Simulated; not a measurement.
# I6Tl2Pb2, r2SCAN: a self-consistent calculation at fixed positions

Program: an electronic-structure code (development build), plane waves with its own PAW datasets. The cell is a slab in vacuum. It was generated, and needn't be a real material.

## Input

Lengths are in Å, energies in eV and positions fractional. Keys for the starting density, mixing and convergence are left out.

```yaml
crystal:
  lattice:
    - [4.483058, 0.0, 0.0]
    - [2.218761, 7.272064, 0.0]
    - [0.0, 0.0, 26.18125562]
  atoms:
    - { symbol: I, position: [0.000419, 0.063091, 0.66442615] }
    - { symbol: I, position: [0.019635, 0.832146, 0.45572994] }
    - { symbol: Tl, position: [0.291464, 0.468617, 0.67534025] }
    - { symbol: Tl, position: [0.751712, 0.498782, 0.4548494] }
    - { symbol: I, position: [0.610002, 0.686355, 0.32465975] }
    - { symbol: I, position: [0.419626, 0.212146, 0.53726878] }
    - { symbol: I, position: [0.402959, 0.271951, 0.36745318] }
    - { symbol: I, position: [0.620681, 0.660725, 0.59534652] }
    - { symbol: Pb, position: [0.879939, 0.014926, 0.33674674] }
    - { symbol: Pb, position: [0.133669, 0.981763, 0.54916789] }
kpoints:
  mp_grid: { grid: [4, 3, 1], shift: [0.0, 0.5, 0.0] }
magnetization:
  spin_polarized: false
scf:
  occupations: { method: gaussian, width: 0.0159 }
  lower_state_search: "off"
hamiltonian:
  pseudopotentials: { kind: paw }
  xc: r2scan
efield:
  axis: 3
  dipole_correction: true
  amplitude: -0.145
basis:
  ecutwfc: 500
```

## Result

- Free energy: -91930.4963 eV per cell, -9193.0496 eV per atom (its zero depends on the PAW datasets)
- Energy extrapolated to zero smearing: -91930.4963 eV per cell
- Valence electrons: 156
- k-points at the start of the run: 7
- Spin: not polarised

Electrons near each atom are the smooth valence density's integral over a sphere (radii in Å: I 1.40, Tl 1.40, Pb 1.40). The spheres may overlap, only waves up to 11 Å⁻¹ are summed, and the values aren't ionic charges.

| Atom | Electrons |
|---|---|
| I 1 | 15.09 |
| I 2 | 15.16 |
| Tl 3 | 11.11 |
| Tl 4 | 11.15 |
| I 5 | 15.09 |
| I 6 | 15.28 |
| I 7 | 15.21 |
| I 8 | 15.12 |
| Pb 9 | 11.96 |
| Pb 10 | 12.18 |

Long-wave Fourier components of the smooth valence density, as the integral over the cell of the density times exp(-iG·r), in electrons:

| h k l | d, Å | Re | Im |
|---|---|---|---|
| 0 0 1 | 26.181 | -113 | -3.92 |
| 0 0 2 | 13.091 | 23.4 | 1.77 |
| 0 0 3 | 8.727 | 34.1 | 6.25 |
| 0 1 0 | 7.272 | 11.0 | 2.55 |
| 0 1 1 | 7.007 | -2.13 | -1.81 |
| 0 1 -1 | 7.007 | -16.0 | -2.01 |
| 0 0 4 | 6.545 | -24.7 | -13.7 |
| 0 1 2 | 6.357 | 1.65 | -1.43 |
| 0 1 -2 | 6.357 | 7.84 | 4.34 |
| 0 1 3 | 5.587 | -7.23 | 5.26 |
| 0 1 -3 | 5.587 | 4.07 | -10.5 |
| 0 0 5 | 5.236 | -16.5 | 14.0 |
| 0 1 4 | 4.865 | 5.67 | -9.36 |
| 0 1 -4 | 4.865 | 0.10 | 14.9 |

This state isn't known to be the ground state.
